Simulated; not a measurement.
# Cu2Se2, LDA +U with spin-orbit coupling: a self-consistent calculation at fixed positions

Program: an electronic-structure code (development build), plane waves with its own PAW datasets. The cell is a known structure type with other elements put in, at an estimated volume. It was generated, and needn't be a real material.

## Input

Lengths are in Å, energies in eV and positions fractional. Keys for the starting density, mixing and convergence are left out.

```yaml
crystal:
  lattice:
    - [2.001185, 3.466154, 0.0]
    - [-2.001185, 3.466154, 0.0]
    - [0.0, 0.0, 6.531912]
  atoms:
    - { symbol: Cu, position: [0.66667, 0.66666, 0.0], spin: 1, spin_axis: [0.0, 0.0, 1.0] }
    - { symbol: Cu, position: [0.33334, 0.33333, 0.5], spin: 1, spin_axis: [0.0, 0.0, 1.0] }
    - { symbol: Se, position: [0.66667, 0.66666, 0.375] }
    - { symbol: Se, position: [0.33334, 0.33333, 0.875] }
kpoints:
  mp_grid: { grid: [5, 5, 3], shift: [0.0, 0.0, 0.0] }
magnetization:
  noncollinear: true
  spin_orbit: true
scf:
  occupations: { method: fermi_dirac }
hamiltonian:
  pseudopotentials: { kind: paw_fr }
  xc: lda
  hubbard:
    projectors: all-electron-ortho-atomic
    sites: [{ species: Cu, l: d, u_eff: 6.09 }]
basis:
  ecutwfc: 420
```

## Result

- Free energy: -23877.2713 eV per cell, -5969.3178 eV per atom (its zero depends on the PAW datasets)
- Energy extrapolated to zero smearing: -23877.2057 eV per cell
- Valence electrons: 70
- k-points at the start of the run: 10
- Spin: spinor wavefunctions, with every site's spin moment under 0.01 μB

Electrons near each atom are the smooth valence density's integral over a sphere (radii in Å: Cu 1.40, Se 1.40). The spheres may overlap, only waves up to 11 Å⁻¹ are summed, and the values aren't ionic charges.

| Atom | Electrons |
|---|---|
| Cu 1 | 18.47 |
| Cu 2 | 18.47 |
| Se 3 | 14.86 |
| Se 4 | 14.86 |

Eigenvalues of the Hubbard occupation matrices (spin and orbital together):

- Cu 1 3d: 0.97 0.97 0.97 0.97 0.97 0.97 0.99 0.99 0.99 0.99
- Cu 2 3d: 0.97 0.97 0.97 0.97 0.97 0.97 0.99 0.99 0.99 0.99

Long-wave Fourier components of the smooth valence density, as its integral over the cell times exp(-iG·r), in electrons:

| h k l | d, Å | Re | Im |
|---|---|---|---|
| 1 1 0 | 3.466 | -27.2 | 0.00 |
| 0 1 0 | 3.466 | -27.2 | 0.00 |
| 1 0 0 | 3.466 | -27.2 | 0.00 |
| 0 0 2 | 3.266 | 30.2 | 22.8 |
| 0 1 1 | 3.062 | 13.4 | 12.0 |
| 0 1 -1 | 3.062 | -13.4 | 12.0 |
| 1 1 1 | 3.062 | -13.4 | -12.0 |
| 1 1 -1 | 3.062 | 13.4 | -12.0 |
| 1 0 1 | 3.062 | 13.4 | 12.0 |
| 1 0 -1 | 3.062 | -13.4 | 12.0 |
| 0 1 2 | 2.377 | -12.9 | -9.11 |
| 0 1 -2 | 2.377 | -12.9 | 9.11 |
| 1 1 2 | 2.377 | -12.9 | -9.11 |
| 1 1 -2 | 2.377 | -12.9 | 9.11 |

This state isn't known to be the ground state.
